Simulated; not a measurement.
# Cd2Ce2, PBE: a self-consistent calculation at fixed positions

Program: an electronic-structure code (development build), plane waves with its own PAW datasets. The cell is strained, with displaced atoms. It was generated, and needn't be a real material.

## Input

Lengths are in Å, energies in eV and positions fractional. Keys for the starting density, mixing and convergence are left out.

```yaml
crystal:
  lattice:
    - [3.735318, 0.003715, -3.947468]
    - [0.024862, 4.02246, 0.021147]
    - [3.686445, 0.046009, 3.898596]
  atoms:
    - { symbol: Cd, position: [0.99281, 0.995313, 0.025767] }
    - { symbol: Cd, position: [0.480114, 0.996954, 0.491682] }
    - { symbol: Ce, position: [0.994573, 0.448523, 0.477142] }
    - { symbol: Ce, position: [0.488756, 0.520365, 0.024535] }
kpoints:
  mp_grid: { grid: [4, 5, 4], shift: [0.0, 0.5, 0.5] }
magnetization:
  spin_polarized: true
scf:
  occupations: { method: fermi_dirac }
hamiltonian:
  pseudopotentials: { kind: paw }
  xc: pbe
basis:
  ecutwfc: 420
```

## Result

- Free energy: -29660.6556 eV per cell, -7415.1639 eV per atom (its zero depends on the PAW datasets)
- Energy extrapolated to zero smearing: -29660.3970 eV per cell
- Valence electrons: 64
- k-points at the start of the run: 40
- Spin: collinear
- Total spin moment of the cell: about 2.8 μB

Electrons near each atom are the smooth valence density's integral over a sphere (radii in Å: Cd 1.40, Ce 1.40). The spheres may overlap, only waves up to 11 Å⁻¹ are summed, and the values aren't ionic charges. The spin moments are the program's own, from other spheres that don't overlap.

| Atom | Electrons | Spin moment, μB |
|---|---|---|
| Cd 1 | 18.81 | 0.02 |
| Cd 2 | 18.80 | 0.03 |
| Ce 3 | 9.33 | 1.04 |
| Ce 4 | 9.31 | 1.08 |

Long-wave Fourier components of the smooth valence density, as its integral over the cell times exp(-iG·r), in electrons:

| h k l | d, Å | Re | Im |
|---|---|---|---|
| 1 0 0 | 5.426 | 0.14 | -1.71 |
| 0 0 1 | 5.357 | -0.22 | -6.31 |
| 0 1 0 | 4.022 | 18.5 | -0.53 |
| 1 0 -1 | 3.923 | 18.0 | 3.63 |
| 1 0 1 | 3.710 | 18.0 | 0.34 |
| 0 1 1 | 3.243 | -0.44 | 0.89 |
| 1 1 0 | 3.234 | 0.42 | -3.08 |
| 1 -1 0 | 3.228 | 0.19 | 1.20 |
| 0 1 -1 | 3.191 | -0.33 | 3.89 |
| 1 -1 -1 | 2.823 | 33.0 | 2.66 |
| 1 1 -1 | 2.793 | 33.0 | 5.40 |
| 1 1 1 | 2.745 | 32.0 | 2.40 |
| 2 0 0 | 2.713 | 32.0 | 5.00 |
| 1 -1 1 | 2.710 | 32.1 | -0.23 |

This state isn't known to be the ground state. An open f shell has many self-consistent states, and a run often ends in a higher one.
